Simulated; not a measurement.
# IrO6Ba2Sr, PBE with spin-orbit coupling: a self-consistent calculation at fixed positions

Program: an electronic-structure code (development build), plane waves with its own PAW datasets. The cell is strained, with displaced atoms. It was generated, and needn't be a real material.

## Input

Lengths are in Å, energies in eV and positions fractional. Keys for the starting density, mixing and convergence are left out.

```yaml
crystal:
  lattice:
    - [6.006052, 0.10332, 0.107153]
    - [3.049251, 5.183566, 0.229278]
    - [3.077038, 1.911712, 5.280044]
  atoms:
    - { symbol: Ir, position: [0.481973, 0.474187, 0.538887] }
    - { symbol: O, position: [0.752778, 0.706125, 0.267945] }
    - { symbol: O, position: [0.284961, 0.707195, 0.740481] }
    - { symbol: O, position: [0.708516, 0.231333, 0.754585] }
    - { symbol: O, position: [0.278704, 0.295507, 0.726811] }
    - { symbol: O, position: [0.243417, 0.744596, 0.272033] }
    - { symbol: O, position: [0.716828, 0.281262, 0.2745] }
    - { symbol: Ba, position: [0.260449, 0.249459, 0.278964] }
    - { symbol: Ba, position: [0.788419, 0.763036, 0.766922] }
    - { symbol: Sr, position: [0.98082, 0.999643, 0.976153] }
kpoints:
  mp_grid: { grid: [4, 4, 4], shift: [0.5, 0.5, 0.0] }
magnetization:
  noncollinear: true
  spin_orbit: true
scf:
  occupations: { method: fermi_dirac }
hamiltonian:
  pseudopotentials: { kind: paw_fr }
  xc: pbe
basis:
  ecutwfc: 420
```

## Result

- Free energy: -30827.9172 eV per cell, -3082.7917 eV per atom (its zero depends on the PAW datasets)
- Energy extrapolated to zero smearing: -30827.8263 eV per cell
- Valence electrons: 83
- k-points at the start of the run: 32
- Spin: spinor wavefunctions, with every site's spin moment under 0.01 μB

Electrons near each atom are the smooth valence density's integral over a sphere (radii in Å: Ir 1.40, O 0.95, Ba 1.40, Sr 1.40). The spheres may overlap, only waves up to 11 Å⁻¹ are summed, and the values aren't ionic charges.

| Atom | Electrons |
|---|---|
| Ir 1 | 17.26 |
| O 2 | 5.62 |
| O 3 | 5.69 |
| O 4 | 5.78 |
| O 5 | 5.99 |
| O 6 | 5.56 |
| O 7 | 5.58 |
| Ba 8 | 7.34 |
| Ba 9 | 7.38 |
| Sr 10 | 8.45 |

Long-wave Fourier components of the smooth valence density, as its integral over the cell times exp(-iG·r), in electrons:

| h k l | d, Å | Re | Im |
|---|---|---|---|
| 0 0 1 | 5.158 | -9.65 | 4.25 |
| 1 1 1 | 5.048 | -13.8 | 1.89 |
| 1 0 0 | 4.875 | -9.40 | -0.74 |
| 0 1 0 | 4.776 | -10.5 | -1.92 |
| 0 1 1 | 4.400 | 19.0 | 2.24 |
| 1 0 1 | 4.258 | 18.5 | 1.26 |
| 1 1 0 | 4.228 | 18.7 | 9.97 |
| 1 1 2 | 3.199 | 12.4 | -4.25 |
| 1 0 -1 | 3.098 | 12.7 | 6.07 |
| 2 1 1 | 3.002 | 12.1 | -1.12 |
| 1 2 1 | 3.001 | 12.5 | 3.09 |
| 0 1 -1 | 2.998 | 12.0 | 3.29 |
| 1 -1 0 | 2.937 | 12.2 | -1.83 |
| 0 1 2 | 2.725 | -1.56 | 3.95 |

This state isn't known to be the ground state.
